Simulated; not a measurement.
# Fe2O6Y2, PBE +U: a self-consistent calculation at fixed positions

Program: an electronic-structure code (development build), plane waves with its own PAW datasets. The cell is a known structure type with other elements put in, at an estimated volume. It was generated, and needn't be a real material.

## Input

Lengths are in Å, energies in eV and positions fractional. Keys for the starting density, mixing and convergence are left out.

```yaml
crystal:
  lattice:
    - [0.0, 4.08194163, 4.08194163]
    - [4.08194163, 0.0, 4.08194163]
    - [4.08194163, 4.08194163, 0.0]
  atoms:
    - { symbol: Fe, position: [0.0, 0.0, 0.0], spin: 5.0 }
    - { symbol: Fe, position: [0.5, 0.5, 0.5], spin: -5.0 }
    - { symbol: O, position: [0.75, 0.25, 0.25] }
    - { symbol: O, position: [0.25, 0.75, 0.75] }
    - { symbol: O, position: [0.25, 0.75, 0.25] }
    - { symbol: O, position: [0.75, 0.25, 0.75] }
    - { symbol: O, position: [0.25, 0.25, 0.75] }
    - { symbol: O, position: [0.75, 0.75, 0.25] }
    - { symbol: "Y", position: [0.25, 0.25, 0.25] }
    - { symbol: "Y", position: [0.75, 0.75, 0.75] }
kpoints:
  mp_grid: { grid: [4, 4, 4], shift: [0.0, 0.0, 0.0] }
magnetization:
  spin_polarized: true
scf:
  occupations: { method: fermi_dirac }
hamiltonian:
  pseudopotentials: { kind: paw }
  xc: pbe
  hubbard:
    projectors: all-electron-ortho-atomic
    sites: [{ species: Fe, l: d, u_eff: 6.99 }]
basis:
  ecutwfc: 420
```

## Result

- Free energy: -20062.4754 eV per cell, -2006.2475 eV per atom (its zero depends on the PAW datasets)
- Energy extrapolated to zero smearing: -20062.4754 eV per cell
- Valence electrons: 90
- k-points at the start of the run: 8
- Spin: collinear
- Total spin moment of the cell: about 0.0 μB

Electrons near each atom are the smooth valence density's integral over a sphere (radii in Å: Fe 1.40, O 0.95, Y 1.40). The spheres may overlap, only waves up to 11 Å⁻¹ are summed, and the values aren't ionic charges. The spin moments are the program's own, from other spheres that don't overlap.

| Atom | Electrons | Spin moment, μB |
|---|---|---|
| Fe 1 | 15.62 | 3.99 |
| Fe 2 | 15.62 | -3.99 |
| O 3 | 5.63 | 0.00 |
| O 4 | 5.63 | 0.00 |
| O 5 | 5.63 | 0.00 |
| O 6 | 5.63 | 0.00 |
| O 7 | 5.63 | 0.00 |
| O 8 | 5.63 | 0.00 |
| Y 9 | 8.44 | 0.00 |
| Y 10 | 8.44 | 0.00 |

Long-wave Fourier components of the smooth valence density, as the integral over the cell of the density times exp(-iG·r), in electrons:

| h k l | d, Å | Re | Im |
|---|---|---|---|
| 0 1 1 | 4.082 | 22.4 | 0.00 |
| 1 0 1 | 4.082 | 22.4 | 0.00 |
| 1 1 0 | 4.082 | 22.4 | 0.00 |
| 0 1 -1 | 2.886 | 22.7 | 0.00 |
| 1 0 -1 | 2.886 | 22.7 | 0.00 |
| 1 1 2 | 2.886 | 22.7 | 0.00 |
| 1 2 1 | 2.886 | 22.7 | 0.00 |
| 1 -1 0 | 2.886 | 22.7 | 0.00 |
| 2 1 1 | 2.886 | 22.7 | 0.00 |
| 0 0 2 | 2.357 | -10.6 | 0.00 |
| 0 2 0 | 2.357 | -10.6 | 0.00 |
| 2 0 0 | 2.357 | -10.6 | 0.00 |
| 2 2 2 | 2.357 | -10.6 | 0.00 |
| 0 2 2 | 2.041 | 41.4 | 0.00 |

This state isn't known to be the ground state.
